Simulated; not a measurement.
# CoMo2B2, r2SCAN: a self-consistent calculation at fixed positions

Program: an electronic-structure code (development build), plane waves with its own PAW datasets. The cell is a known structure type with other elements put in, at an estimated volume. It was generated, and needn't be a real material.

## Input

Lengths are in Å, energies in eV and positions fractional. Keys for the starting density, mixing and convergence are left out.

```yaml
crystal:
  lattice:
    - [0.0, 0.0, 3.184512]
    - [3.540016, -2.278228, 1.592256]
    - [3.540016, 2.278228, -1.592256]
  atoms:
    - { symbol: Co, position: [0.0, 0.0, 0.0] }
    - { symbol: Mo, position: [0.5, 0.7, 0.7] }
    - { symbol: Mo, position: [0.5, 0.3, 0.3] }
    - { symbol: B, position: [0.8, 0.7, 0.3] }
    - { symbol: B, position: [0.2, 0.3, 0.7] }
kpoints:
  mp_grid: { grid: [7, 5, 5], shift: [0.0, 0.0, 0.0] }
magnetization:
  spin_polarized: false
scf:
  occupations: { method: fermi_dirac }
  lower_state_search: "off"
hamiltonian:
  pseudopotentials: { kind: paw }
  xc: r2scan
basis:
  ecutwfc: 500
```

## Result

- Free energy: -15382.1757 eV per cell, -3076.4351 eV per atom (its zero depends on the PAW datasets)
- Energy extrapolated to zero smearing: -15382.1295 eV per cell
- Valence electrons: 51
- k-points at the start of the run: 54
- Spin: not polarised

Electrons near each atom are the smooth valence density's integral over a sphere (radii in Å: Co 1.39, Mo 1.40, B 1.15). The spheres may overlap, only waves up to 11 Å⁻¹ are summed, and the values aren't ionic charges.

| Atom | Electrons |
|---|---|
| Co 1 | 17.59 |
| Mo 2 | 12.97 |
| Mo 3 | 12.97 |
| B 4 | 3.24 |
| B 5 | 3.24 |

Long-wave Fourier components of the smooth valence density, as its integral over the cell times exp(-iG·r), in electrons:

| h k l | d, Å | Re | Im |
|---|---|---|---|
| 0 0 1 | 3.832 | 6.99 | 0.00 |
| 0 1 0 | 3.832 | 6.99 | 0.00 |
| 0 1 1 | 3.540 | 2.56 | 0.00 |
| 1 0 -1 | 2.904 | 14.4 | 0.00 |
| 1 1 0 | 2.904 | 14.4 | 0.00 |
| 1 0 0 | 2.610 | -0.67 | 0.00 |
| 1 1 -1 | 2.610 | -0.67 | 0.00 |
| 0 1 -1 | 2.278 | 20.1 | 0.00 |
| 1 0 -2 | 2.101 | 17.9 | 0.00 |
| 1 1 1 | 2.101 | 17.9 | 0.00 |
| 1 2 0 | 2.101 | 17.9 | 0.00 |
| 1 -1 -1 | 2.101 | 17.9 | 0.00 |
| 0 1 2 | 2.096 | 17.1 | 0.00 |
| 0 2 1 | 2.096 | 17.1 | 0.00 |

This state isn't known to be the ground state.
